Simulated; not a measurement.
# Sr2Cd4, r2SCAN: a self-consistent calculation at fixed positions

Program: an electronic-structure code (development build), plane waves with its own PAW datasets. The cell is a known structure type with other elements put in, at an estimated volume. It was generated, and needn't be a real material.

## Input

Lengths are in Å, energies in eV and positions fractional. Keys for the starting density, mixing and convergence are left out.

```yaml
crystal:
  lattice:
    - [-2.60344, 4.246456, 4.260076]
    - [5.20688, 0.0, 0.0]
    - [2.60344, 4.246456, -4.260076]
  atoms:
    - { symbol: Sr, position: [0.302, 0.052, 0.198] }
    - { symbol: Sr, position: [0.698, 0.948, 0.802] }
    - { symbol: Cd, position: [0.274, 0.335, 0.604] }
    - { symbol: Cd, position: [0.896, 0.335, 0.226] }
    - { symbol: Cd, position: [0.726, 0.665, 0.396] }
    - { symbol: Cd, position: [0.104, 0.665, 0.774] }
kpoints:
  mp_grid: { grid: [3, 4, 3], shift: [0.0, 0.5, 0.0] }
magnetization:
  spin_polarized: false
scf:
  occupations: { method: fermi_dirac, width: 0.0457 }
  lower_state_search: "off"
hamiltonian:
  pseudopotentials: { kind: paw }
  xc: r2scan
basis:
  ecutwfc: 500
```

## Result

- Free energy: -40185.2031 eV per cell, -6697.5339 eV per atom (its zero depends on the PAW datasets)
- Energy extrapolated to zero smearing: -40185.1935 eV per cell
- Valence electrons: 100
- k-points at the start of the run: 12
- Spin: not polarised

Electrons near each atom are the smooth valence density's integral over a sphere (radii in Å: Sr 1.40, Cd 1.40). The spheres may overlap, only waves up to 11 Å⁻¹ are summed, and the values aren't ionic charges.

| Atom | Electrons |
|---|---|
| Sr 1 | 7.95 |
| Sr 2 | 7.95 |
| Cd 3 | 18.72 |
| Cd 4 | 18.72 |
| Cd 5 | 18.72 |
| Cd 6 | 18.72 |

Long-wave Fourier components of the smooth valence density, as its integral over the cell times exp(-iG·r), in electrons:

| h k l | d, Å | Re | Im |
|---|---|---|---|
| 0 0 1 | 6.015 | -18.1 | 0.00 |
| 1 0 0 | 6.015 | 18.1 | 0.00 |
| 0 1 0 | 4.443 | -21.2 | 0.00 |
| 1 -1 -1 | 4.443 | -21.1 | 0.00 |
| 1 0 -1 | 4.260 | -21.1 | 0.00 |
| 1 0 1 | 4.247 | 34.1 | 0.00 |
| 0 1 -1 | 3.074 | 23.6 | 0.00 |
| 1 1 0 | 3.074 | -23.6 | 0.00 |
| 1 -1 -2 | 3.074 | 23.6 | 0.00 |
| 2 -1 -1 | 3.074 | -23.6 | 0.00 |
| 0 1 2 | 3.070 | -28.9 | 0.00 |
| 1 1 1 | 3.070 | -28.9 | 0.00 |
| 1 -1 1 | 3.070 | -28.9 | 0.00 |
| 2 -1 0 | 3.070 | -28.9 | 0.00 |

This state isn't known to be the ground state.
